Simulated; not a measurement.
# NiCr, PBE: a self-consistent calculation at fixed positions

Program: an electronic-structure code (development build), plane waves with its own PAW datasets. The cell is a known structure type with other elements put in, at an estimated volume, with no exact symmetry. It was generated, and needn't be a real material.

## Input

Lengths are in Å, energies in eV and positions fractional. Keys for the starting density, mixing and convergence are left out.

```yaml
crystal:
  lattice:
    - [2.54598705, 0.02394499, 0.06489189]
    - [-0.01462531, 2.44946459, 0.00437235]
    - [-0.09223175, 0.08321751, 3.55674005]
  atoms:
    - { symbol: Ni, position: [0.993019892, 0.012174358, 0.018893375], spin: 1.29, spin_axis: [0.0, 0.0, 1.0] }
    - { symbol: Cr, position: [0.532449931, 0.455190243, 0.480146895], spin: 1.93, spin_axis: [0.30253, 0.0, 0.95314] }
kpoints:
  mp_grid: { grid: [7, 7, 5], shift: [0.5, 0.5, 0.5] }
magnetization:
  noncollinear: true
  spin_orbit: false
scf:
  occupations: { method: gaussian, width: 0.0671 }
hamiltonian:
  pseudopotentials: { kind: paw }
  xc: pbe
basis:
  ecutwfc: 420
```

## Result

The moments were held by a constraint that the input above leaves out: spin_locking {"lock_directions": true}.

- Free energy: -9217.1659 eV per cell, -4608.5829 eV per atom (its zero depends on the PAW datasets)
- Energy extrapolated to zero smearing: -9217.1632 eV per cell
- Valence electrons: 32
- k-points at the start of the run: 123
- Spin: spinor wavefunctions, with every site's spin moment under 0.01 μB

Electrons near each atom are the smooth valence density's integral over a sphere (radii in Å: Ni 1.38, Cr 1.40). The spheres may overlap, only waves up to 11 Å⁻¹ are summed, and the values aren't ionic charges.

| Atom | Electrons |
|---|---|
| Ni 1 | 18.21 |
| Cr 2 | 13.92 |

Long-wave Fourier components of the smooth valence density, as its integral over the cell times exp(-iG·r), in electrons:

| h k l | d, Å | Re | Im |
|---|---|---|---|
| 0 0 1 | 3.558 | 4.19 | -3.05 |
| 1 0 0 | 2.547 | 4.32 | 2.24 |
| 0 1 0 | 2.449 | 4.41 | -3.16 |
| 1 0 -1 | 2.071 | 17.0 | -0.46 |
| 1 0 1 | 2.071 | 17.5 | -1.34 |
| 0 1 1 | 2.041 | 16.5 | 0.59 |
| 0 1 -1 | 1.994 | 16.8 | 1.45 |
| 0 0 2 | 1.779 | 14.7 | -0.79 |
| 1 1 0 | 1.768 | 14.9 | 0.13 |
| 1 -1 0 | 1.762 | 14.1 | -1.49 |
| 1 1 1 | 1.595 | 3.48 | -2.24 |
| 1 -1 -1 | 1.591 | 4.12 | 4.75 |
| 1 1 -1 | 1.572 | 3.43 | 0.93 |
| 1 -1 1 | 1.568 | 3.75 | 1.69 |
